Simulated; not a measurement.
# MoCl6K2, PBE with spin-orbit coupling: a self-consistent calculation at fixed positions

Program: an electronic-structure code (development build), plane waves with its own PAW datasets. The cell matches entry 1535942 of the Crystallography Open Database, at 0.972 times its volume per atom.

## Input

Lengths are in Å, energies in eV and positions fractional. Keys for the starting density, mixing and convergence are left out.

```yaml
crystal:
  lattice:
    - [0.0, 4.877946, 4.877946]
    - [4.877946, 0.0, 4.877946]
    - [4.877946, 4.877946, 0.0]
  atoms:
    - { symbol: Mo, position: [0.0, 0.0, 0.0] }
    - { symbol: Cl, position: [0.765, 0.235, 0.235] }
    - { symbol: Cl, position: [0.235, 0.765, 0.235] }
    - { symbol: Cl, position: [0.235, 0.765, 0.765] }
    - { symbol: Cl, position: [0.765, 0.235, 0.765] }
    - { symbol: Cl, position: [0.235, 0.235, 0.765] }
    - { symbol: Cl, position: [0.765, 0.765, 0.235] }
    - { symbol: K, position: [0.25, 0.25, 0.25] }
    - { symbol: K, position: [0.75, 0.75, 0.75] }
kpoints:
  mp_grid: { grid: [3, 3, 3], shift: [0.0, 0.0, 0.0] }
magnetization:
  noncollinear: true
  spin_orbit: true
scf:
  occupations: { method: fermi_dirac }
hamiltonian:
  pseudopotentials: { kind: paw_fr }
  xc: pbe
basis:
  ecutwfc: 420
```

## Result

- Free energy: -14521.8439 eV per cell, -1613.5382 eV per atom (its zero depends on the PAW datasets)
- Energy extrapolated to zero smearing: -14521.7110 eV per cell
- Valence electrons: 74
- k-points at the start of the run: 4
- Spin: spinor wavefunctions, with every site's spin moment under 0.01 μB

Electrons near each atom are the smooth valence density's integral over a sphere (radii in Å: Mo 1.40, Cl 1.28, K 1.40). The spheres may overlap, only waves up to 11 Å⁻¹ are summed, and the values aren't ionic charges.

| Atom | Electrons |
|---|---|
| Mo 1 | 13.01 |
| Cl 2 | 6.30 |
| Cl 3 | 6.30 |
| Cl 4 | 6.30 |
| Cl 5 | 6.30 |
| Cl 6 | 6.30 |
| Cl 7 | 6.30 |
| K 8 | 7.79 |
| K 9 | 7.79 |

Long-wave Fourier components of the smooth valence density, as its integral over the cell times exp(-iG·r), in electrons:

| h k l | d, Å | Re | Im |
|---|---|---|---|
| 0 0 1 | 5.633 | 14.7 | 0.00 |
| 0 1 0 | 5.633 | 14.7 | 0.00 |
| 1 0 0 | 5.633 | 14.7 | 0.00 |
| 1 1 1 | 5.633 | 14.7 | 0.00 |
| 0 1 1 | 4.878 | 8.12 | 0.00 |
| 1 0 1 | 4.878 | 8.12 | 0.00 |
| 1 1 0 | 4.878 | 8.12 | 0.00 |
| 0 1 -1 | 3.449 | 11.8 | 0.00 |
| 1 0 -1 | 3.449 | 11.8 | 0.00 |
| 1 1 2 | 3.449 | 11.8 | 0.00 |
| 1 -1 0 | 3.449 | 11.8 | 0.00 |
| 1 2 1 | 3.449 | 11.8 | 0.00 |
| 2 1 1 | 3.449 | 11.8 | 0.00 |
| 0 1 2 | 2.942 | 6.83 | 0.00 |

A later search on this cell and these settings reached a state 34 meV per atom lower, so the state above isn't the ground state.
